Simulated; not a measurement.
# Br8Ta2, a composed functional: a self-consistent calculation at fixed positions

Program: an electronic-structure code (development build), plane waves with its own PAW datasets. The cell is a known structure type with other elements put in, at an estimated volume. It was generated, and needn't be a real material.

## Input

Lengths are in Å, energies in eV and positions fractional. Keys for the starting density, mixing and convergence are left out.

```yaml
crystal:
  lattice:
    - [0.0, 7.228756, 0.0]
    - [6.347435, -3.614378, 0.0]
    - [-0.585801, 3.614378, -6.505475]
  atoms:
    - { symbol: Br, position: [0.1871, 0.2105, 0.8363] }
    - { symbol: Br, position: [0.8129, 0.7895, 0.1637] }
    - { symbol: Br, position: [0.2871, 0.7597, 0.1855] }
    - { symbol: Br, position: [0.7129, 0.2403, 0.8145] }
    - { symbol: Br, position: [0.2792, 0.7443, 0.6983] }
    - { symbol: Br, position: [0.2332, 0.2557, 0.3017] }
    - { symbol: Br, position: [0.7208, 0.2557, 0.3017] }
    - { symbol: Br, position: [0.7668, 0.7443, 0.6983] }
    - { symbol: Ta, position: [0.27974, 0.0, 0.0] }
    - { symbol: Ta, position: [0.72026, 0.0, 0.0] }
kpoints:
  mp_grid: { grid: [3, 3, 3], shift: [0.0, 0.5, 0.0] }
magnetization:
  spin_polarized: false
scf:
  occupations: { method: fermi_dirac }
  lower_state_search: "off"
hamiltonian:
  pseudopotentials: { kind: paw }
  xc:
    exchange: { pbe: { weight: 1.0, kappa: 1.286, mu: 0.2214 } }
    correlation: { pbe: { weight: 1.0, beta: 0.0361 } }
basis:
  ecutwfc: 420
```

## Result

- Free energy: -42341.5191 eV per cell, -4234.1519 eV per atom (its zero depends on the PAW datasets)
- Energy extrapolated to zero smearing: -42341.5145 eV per cell
- Valence electrons: 82
- k-points at the start of the run: 10
- Spin: not polarised

Electrons near each atom are the smooth valence density's integral over a sphere (radii in Å: Br 1.40, Ta 1.40). The spheres may overlap, only waves up to 11 Å⁻¹ are summed, and the values aren't ionic charges.

| Atom | Electrons |
|---|---|
| Br 1 | 6.14 |
| Br 2 | 6.14 |
| Br 3 | 6.17 |
| Br 4 | 6.17 |
| Br 5 | 6.14 |
| Br 6 | 6.14 |
| Br 7 | 6.14 |
| Br 8 | 6.14 |
| Ta 9 | 11.12 |
| Ta 10 | 11.12 |

Long-wave Fourier components of the smooth valence density, as its integral over the cell times exp(-iG·r), in electrons:

| h k l | d, Å | Re | Im |
|---|---|---|---|
| 0 0 1 | 6.505 | 24.8 | 0.00 |
| 0 1 0 | 6.322 | 24.3 | 0.00 |
| 1 0 0 | 5.753 | -3.03 | 0.00 |
| 1 -1 1 | 5.753 | -3.03 | 0.00 |
| 1 0 1 | 5.556 | -3.52 | 0.00 |
| 1 -1 0 | 5.556 | -3.52 | 0.00 |
| 0 1 -1 | 4.752 | 22.2 | 0.00 |
| 0 1 1 | 4.343 | 17.7 | 0.00 |
| 1 0 -1 | 3.644 | -1.15 | 0.00 |
| 1 -1 2 | 3.644 | -1.15 | 0.00 |
| 2 -1 1 | 3.614 | -14.3 | 0.00 |
| 1 1 0 | 3.579 | -1.87 | 0.00 |
| 1 -2 1 | 3.579 | -1.87 | 0.00 |
| 1 0 2 | 3.496 | -1.71 | 0.00 |

This state isn't known to be the ground state.
